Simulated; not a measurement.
# ErRu2Ge2, r2SCAN: a self-consistent calculation at fixed positions

Program: an electronic-structure code (development build), plane waves with its own PAW datasets. The cell is a known structure type with other elements put in, then strained and with its atoms displaced. It was generated, and needn't be a real material.

## Input

Lengths are in Å, energies in eV and positions fractional. Keys for the starting density, mixing and convergence are left out.

```yaml
crystal:
  lattice:
    - [-0.171958, 4.262559, 0.022445]
    - [4.341126, -0.171958, 0.033356]
    - [2.045699, 2.019136, -5.178101]
  atoms:
    - { symbol: Er, position: [0.967752, 0.030532, 0.987609] }
    - { symbol: Ru, position: [0.760097, 0.273348, 0.499857] }
    - { symbol: Ru, position: [0.253286, 0.686355, 0.539773] }
    - { symbol: Ge, position: [0.354509, 0.378131, 0.304144] }
    - { symbol: Ge, position: [0.617204, 0.590136, 0.748484] }
kpoints:
  mp_grid: { grid: [5, 5, 4], shift: [0.5, 0.5, 0.0] }
magnetization:
  spin_polarized: false
scf:
  occupations: { method: gaussian, width: 0.0406 }
  lower_state_search: standard
hamiltonian:
  pseudopotentials: { kind: paw }
  xc: r2scan
basis:
  ecutwfc: 500
```

## Result

- Free energy: -32485.2807 eV per cell, -6497.0561 eV per atom (its zero depends on the PAW datasets)
- Energy extrapolated to zero smearing: -32485.2640 eV per cell
- Valence electrons: 82
- k-points at the start of the run: 51
- Spin: not polarised

Electrons near each atom are the smooth valence density's integral over a sphere (radii in Å: Er 1.40, Ru 1.40, Ge 1.40). The spheres may overlap, only waves up to 11 Å⁻¹ are summed, and the values aren't ionic charges.

| Atom | Electrons |
|---|---|
| Er 1 | 19.87 |
| Ru 2 | 15.34 |
| Ru 3 | 15.46 |
| Ge 4 | 13.57 |
| Ge 5 | 13.49 |

Long-wave Fourier components of the smooth valence density, as its integral over the cell times exp(-iG·r), in electrons:

| h k l | d, Å | Re | Im |
|---|---|---|---|
| 0 0 1 | 5.205 | -12.1 | 5.48 |
| 0 1 0 | 4.021 | -7.31 | -5.83 |
| 0 1 1 | 3.976 | 9.85 | -1.25 |
| 1 0 0 | 3.952 | 2.04 | 2.06 |
| 1 0 1 | 3.921 | 5.25 | 5.29 |
| 1 -1 0 | 3.163 | 14.1 | 8.95 |
| 1 1 1 | 2.920 | 14.1 | 2.45 |
| 0 1 -1 | 2.729 | 32.9 | 1.67 |
| 1 -1 1 | 2.707 | 27.3 | 1.48 |
| 1 0 -1 | 2.703 | 25.7 | 5.33 |
| 1 -1 -1 | 2.699 | 24.2 | 2.52 |
| 0 1 2 | 2.687 | 29.8 | -4.36 |
| 1 0 2 | 2.674 | 24.4 | 2.00 |
| 0 0 2 | 2.603 | 12.7 | 3.52 |

This state isn't known to be the ground state.
